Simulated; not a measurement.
# Cl2Ag5S4P, r2SCAN: a self-consistent calculation at fixed positions

Program: an electronic-structure code (development build), plane waves with its own PAW datasets. The cell is a slab in vacuum. It was generated, and needn't be a real material.

## Input

Lengths are in Å, energies in eV and positions fractional. Keys for the starting density, mixing and convergence are left out.

```yaml
crystal:
  lattice:
    - [6.253579, 0.0, 0.0]
    - [2.913561, -5.451993, 0.0]
    - [0.0, 0.0, 22.43708488]
  atoms:
    - { symbol: Cl, position: [0.65281, 0.265627, 0.62116291] }
    - { symbol: Cl, position: [0.330742, 0.927021, 0.62060214] }
    - { symbol: Ag, position: [0.379349, 0.679818, 0.38218976] }
    - { symbol: Ag, position: [0.615335, 0.048747, 0.53013983] }
    - { symbol: Ag, position: [0.374272, 0.665478, 0.52972506] }
    - { symbol: Ag, position: [0.622697, 0.067318, 0.38081472] }
    - { symbol: S, position: [0.292847, 0.107355, 0.45501273] }
    - { symbol: S, position: [0.705006, 0.400961, 0.45432521] }
    - { symbol: Ag, position: [0.99323, 0.379236, 0.62097908] }
    - { symbol: S, position: [0.001899, 0.649501, 0.37883709] }
    - { symbol: S, position: [0.000314, 0.639609, 0.53294036] }
    - { symbol: P, position: [0.999302, 0.44638, 0.45530473] }
kpoints:
  mp_grid: { grid: [3, 4, 1], shift: [0.5, 0.0, 0.0] }
magnetization:
  spin_polarized: false
scf:
  occupations: { method: fermi_dirac }
  lower_state_search: "off"
hamiltonian:
  pseudopotentials: { kind: paw }
  xc: r2scan
efield:
  axis: 3
  dipole_correction: true
basis:
  ecutwfc: 500
```

## Result

- Free energy: -44571.4473 eV per cell, -3714.2873 eV per atom (its zero depends on the PAW datasets)
- Energy extrapolated to zero smearing: -44571.4424 eV per cell
- Valence electrons: 138
- k-points at the start of the run: 7
- Spin: not polarised

Electrons near each atom are the smooth valence density's integral over a sphere (radii in Å: Cl 1.28, Ag 1.40, S 1.32, P 1.39). The spheres may overlap, only waves up to 11 Å⁻¹ are summed, and the values aren't ionic charges.

| Atom | Electrons |
|---|---|
| Cl 1 | 6.21 |
| Cl 2 | 6.20 |
| Ag 3 | 17.95 |
| Ag 4 | 17.99 |
| Ag 5 | 18.01 |
| Ag 6 | 17.91 |
| S 7 | 5.50 |
| S 8 | 5.56 |
| Ag 9 | 17.89 |
| S 10 | 5.42 |
| S 11 | 5.48 |
| P 12 | 5.48 |

Long-wave Fourier components of the smooth valence density, as its integral over the cell times exp(-iG·r), in electrons:

| h k l | d, Å | Re | Im |
|---|---|---|---|
| 0 0 1 | 22.437 | -115 | -3.39 |
| 0 0 2 | 11.219 | 57.6 | 3.23 |
| 0 0 3 | 7.479 | 1.17 | 2.09 |
| 0 0 4 | 5.609 | -32.8 | -11.4 |
| 1 0 0 | 5.515 | -27.2 | -0.34 |
| 0 1 0 | 5.452 | -1.10 | 3.48 |
| 1 0 1 | 5.356 | 24.6 | 16.6 |
| 1 0 -1 | 5.356 | 24.7 | -15.5 |
| 1 1 0 | 5.332 | 1.09 | 5.28 |
| 0 1 1 | 5.298 | 14.0 | -11.1 |
| 0 1 -1 | 5.298 | -13.3 | 2.39 |
| 1 1 1 | 5.188 | 13.1 | -12.9 |
| 1 1 -1 | 5.188 | -15.9 | 1.42 |
| 1 0 2 | 4.950 | -18.1 | -22.5 |

This state isn't known to be the ground state.
